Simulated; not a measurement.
# Au2Rb2I6, LDA: a self-consistent calculation at fixed positions

Program: an electronic-structure code (development build), plane waves with its own PAW datasets. The cell is a known structure type with other elements put in, at an estimated volume, with no exact symmetry. It was generated, and needn't be a real material.

## Input

Lengths are in Å, energies in eV and positions fractional. Keys for the starting density, mixing and convergence are left out.

```yaml
crystal:
  lattice:
    - [3.56883303, 3.72502851, 5.73234301]
    - [3.50467594, -3.91027871, 5.8934809]
    - [9.06813346, 0.07057179, 0.04800699]
  atoms:
    - { symbol: Au, position: [0.003658, 0.000707, 0.990917] }
    - { symbol: Au, position: [0.483738, 0.512179, 0.510103] }
    - { symbol: Rb, position: [0.734748, 0.729598, 0.764787] }
    - { symbol: Rb, position: [0.253172, 0.267693, 0.258732] }
    - { symbol: I, position: [0.272821, 0.797298, 0.196131] }
    - { symbol: I, position: [0.229482, 0.717702, 0.793251] }
    - { symbol: I, position: [0.707658, 0.186975, 0.827224] }
    - { symbol: I, position: [0.792003, 0.278866, 0.188485] }
    - { symbol: I, position: [0.717585, 0.720979, 0.356412] }
    - { symbol: I, position: [0.303696, 0.267161, 0.648311] }
kpoints:
  mp_grid: { grid: [3, 3, 3], shift: [0.5, 0.5, 0.5] }
magnetization:
  spin_polarized: false
scf:
  occupations: { method: fermi_dirac, width: 0.0535 }
  lower_state_search: "off"
hamiltonian:
  pseudopotentials: { kind: paw }
  xc: lda
basis:
  ecutwfc: 420
```

## Result

- Free energy: -76212.5615 eV per cell, -7621.2562 eV per atom (its zero depends on the PAW datasets)
- Energy extrapolated to zero smearing: -76212.5606 eV per cell
- Valence electrons: 158
- k-points at the start of the run: 14
- Spin: not polarised

Electrons near each atom are the smooth valence density's integral over a sphere (radii in Å: Au 1.40, Rb 1.40, I 1.40). The spheres may overlap, only waves up to 11 Å⁻¹ are summed, and the values aren't ionic charges.

| Atom | Electrons |
|---|---|
| Au 1 | 17.74 |
| Au 2 | 17.89 |
| Rb 3 | 7.42 |
| Rb 4 | 7.42 |
| I 5 | 15.04 |
| I 6 | 15.05 |
| I 7 | 15.06 |
| I 8 | 15.04 |
| I 9 | 15.13 |
| I 10 | 15.15 |

Long-wave Fourier components of the smooth valence density, as the integral over the cell of the density times exp(-iG·r), in electrons:

| h k l | d, Å | Re | Im |
|---|---|---|---|
| 0 0 1 | 7.718 | 3.84 | 2.00 |
| 1 1 1 | 6.576 | 3.43 | 0.60 |
| 0 1 0 | 6.497 | -1.60 | 1.48 |
| 1 0 0 | 6.252 | -8.95 | -2.32 |
| 1 0 1 | 5.830 | 46.3 | -0.45 |
| 1 1 0 | 5.790 | 44.0 | 1.32 |
| 0 1 1 | 5.779 | 44.5 | -2.61 |
| 1 1 2 | 4.472 | 7.55 | -2.97 |
| 0 1 -1 | 4.428 | 27.2 | -4.48 |
| 1 0 -1 | 4.251 | 23.9 | 8.90 |
| 1 2 1 | 3.946 | 11.8 | 0.33 |
| 1 0 2 | 3.869 | -24.0 | 5.36 |
| 0 0 2 | 3.859 | -24.5 | 1.79 |
| 2 1 1 | 3.850 | 14.7 | -0.01 |

This state isn't known to be the ground state.
